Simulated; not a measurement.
# Hf4F4S4, PBE: a self-consistent calculation at fixed positions

Program: an electronic-structure code (development build), plane waves with its own PAW datasets. The cell is a known structure type with other elements put in, then strained and with its atoms displaced. It was generated, and needn't be a real material.

## Input

Lengths are in Å, energies in eV and positions fractional. Keys for the starting density, mixing and convergence are left out.

```yaml
crystal:
  lattice:
    - [3.850573, -0.024841, -0.007879]
    - [-1.9468, 3.348321, 0.00454]
    - [-0.03242, 0.002854, 15.842629]
  atoms:
    - { symbol: Hf, position: [0.321824, 0.654633, 0.255731] }
    - { symbol: Hf, position: [0.668215, 0.333193, 0.749132] }
    - { symbol: F, position: [0.346001, 0.674749, 0.753152] }
    - { symbol: F, position: [0.660028, 0.33883, 0.249321] }
    - { symbol: S, position: [0.329912, 0.660596, 0.087347] }
    - { symbol: S, position: [0.67779, 0.340355, 0.584354] }
    - { symbol: S, position: [0.337817, 0.664951, 0.416063] }
    - { symbol: S, position: [0.658636, 0.33179, 0.915134] }
    - { symbol: F, position: [0.997036, 0.005403, 0.247598] }
    - { symbol: F, position: [0.998716, 0.016653, 0.749078] }
    - { symbol: Hf, position: [0.999195, 0.01641, 0.999706] }
    - { symbol: Hf, position: [0.984683, 0.987826, 0.496499] }
kpoints:
  mp_grid: { grid: [5, 5, 2], shift: [0.5, 0.5, 0.0] }
magnetization:
  spin_polarized: false
scf:
  occupations: { method: fermi_dirac }
  lower_state_search: "off"
hamiltonian:
  pseudopotentials: { kind: paw }
  xc: pbe
basis:
  ecutwfc: 420
```

## Result

- Free energy: -69741.3823 eV per cell, -5811.7819 eV per atom (its zero depends on the PAW datasets)
- Energy extrapolated to zero smearing: -69741.2146 eV per cell
- Valence electrons: 156
- k-points at the start of the run: 26
- Spin: not polarised

Electrons near each atom are the smooth valence density's integral over a sphere (radii in Å: Hf 1.40, F 0.96, S 1.32). The spheres may overlap, only waves up to 11 Å⁻¹ are summed, and the values aren't ionic charges.

| Atom | Electrons |
|---|---|
| Hf 1 | 23.94 |
| Hf 2 | 23.93 |
| F 3 | 6.78 |
| F 4 | 6.78 |
| S 5 | 5.49 |
| S 6 | 5.50 |
| S 7 | 5.58 |
| S 8 | 5.52 |
| F 9 | 6.78 |
| F 10 | 6.78 |
| Hf 11 | 23.95 |
| Hf 12 | 24.01 |

Long-wave Fourier components of the smooth valence density, as its integral over the cell times exp(-iG·r), in electrons:

| h k l | d, Å | Re | Im |
|---|---|---|---|
| 0 0 1 | 15.842 | -0.89 | -0.56 |
| 0 0 2 | 7.921 | -16.4 | 2.44 |
| 0 0 3 | 5.281 | 1.79 | -1.45 |
| 0 0 4 | 3.961 | 95.7 | -0.24 |
| 1 -1 0 | 3.354 | 18.5 | 3.40 |
| 0 1 0 | 3.336 | 16.5 | -1.82 |
| 1 0 0 | 3.316 | 18.6 | 1.63 |
| 1 -1 -1 | 3.283 | -26.3 | 2.00 |
| 1 -1 1 | 3.278 | 27.0 | 0.15 |
| 0 1 1 | 3.264 | 27.2 | -2.56 |
| 0 1 -1 | 3.264 | -26.3 | -5.06 |
| 1 0 -1 | 3.248 | 28.3 | 0.07 |
| 1 0 1 | 3.244 | -27.8 | -2.94 |
| 0 0 5 | 3.168 | -2.81 | -1.37 |

This state isn't known to be the ground state.
